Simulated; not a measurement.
# Yb2In10Co2, PBE: a self-consistent calculation at fixed positions

Program: an electronic-structure code (development build), plane waves with its own PAW datasets. The cell is strained, with displaced atoms. It was generated, and needn't be a real material.

## Input

Lengths are in Å, energies in eV and positions fractional. Keys for the starting density, mixing and convergence are left out.

```yaml
crystal:
  lattice:
    - [4.553084, 0.088165, -7.38703]
    - [0.027694, 4.536644, -0.037089]
    - [4.54377, -0.032776, 7.381317]
  atoms:
    - { symbol: Yb, position: [0.010742, 0.952649, 0.994397] }
    - { symbol: Yb, position: [0.491997, 0.035776, 0.489371] }
    - { symbol: In, position: [0.24884, 0.504677, 0.271599] }
    - { symbol: In, position: [0.754111, 0.521129, 0.743454] }
    - { symbol: In, position: [0.094831, 0.048847, 0.411277] }
    - { symbol: In, position: [0.590501, 0.033457, 0.922369] }
    - { symbol: In, position: [0.36243, 0.504398, 0.679129] }
    - { symbol: In, position: [0.838816, 0.502378, 0.16916] }
    - { symbol: In, position: [0.419368, 0.976635, 0.137932] }
    - { symbol: In, position: [0.906824, 0.001624, 0.574229] }
    - { symbol: In, position: [0.158096, 0.46319, 0.841641] }
    - { symbol: In, position: [0.648049, 0.499898, 0.345564] }
    - { symbol: Co, position: [0.225235, 0.021242, 0.716237] }
    - { symbol: Co, position: [0.778082, 0.016448, 0.25047] }
kpoints:
  mp_grid: { grid: [3, 4, 3], shift: [0.5, 0.5, 0.0] }
magnetization:
  spin_polarized: false
scf:
  occupations: { method: fermi_dirac }
  lower_state_search: "off"
hamiltonian:
  pseudopotentials: { kind: paw }
  xc: pbe
basis:
  ecutwfc: 420
```

## Result

- Free energy: -93821.6325 eV per cell, -6701.5452 eV per atom (its zero depends on the PAW datasets)
- Energy extrapolated to zero smearing: -93821.4727 eV per cell
- Valence electrons: 212
- k-points at the start of the run: 18
- Spin: not polarised

Electrons near each atom are the smooth valence density's integral over a sphere (radii in Å: Yb 1.40, In 1.40, Co 1.39). The spheres may overlap, only waves up to 11 Å⁻¹ are summed, and the values aren't ionic charges.

| Atom | Electrons |
|---|---|
| Yb 1 | 22.07 |
| Yb 2 | 22.16 |
| In 3 | 11.54 |
| In 4 | 11.49 |
| In 5 | 11.77 |
| In 6 | 11.52 |
| In 7 | 11.60 |
| In 8 | 11.66 |
| In 9 | 11.56 |
| In 10 | 11.69 |
| In 11 | 11.59 |
| In 12 | 11.59 |
| Co 13 | 16.88 |
| Co 14 | 16.95 |

Long-wave Fourier components of the smooth valence density, as its integral over the cell times exp(-iG·r), in electrons:

| h k l | d, Å | Re | Im |
|---|---|---|---|
| 1 0 0 | 7.749 | 3.06 | -1.58 |
| 0 0 1 | 7.741 | -7.60 | -4.86 |
| 1 0 -1 | 7.383 | -1.92 | 0.35 |
| 1 0 1 | 4.548 | 48.7 | 6.39 |
| 0 1 0 | 4.536 | 47.5 | -6.09 |
| 2 0 -1 | 4.331 | -6.32 | -4.48 |
| 1 0 -2 | 4.327 | 2.25 | 1.32 |
| 1 1 0 | 3.947 | 2.37 | 3.90 |
| 0 1 1 | 3.917 | -2.68 | 6.08 |
| 0 1 -1 | 3.910 | -4.88 | 14.9 |
| 1 1 -1 | 3.893 | -5.59 | 8.43 |
| 1 -1 0 | 3.883 | 7.79 | -8.15 |
| 2 0 0 | 3.874 | -4.17 | -0.23 |
| 0 0 2 | 3.870 | -12.4 | 1.17 |

This state isn't known to be the ground state.
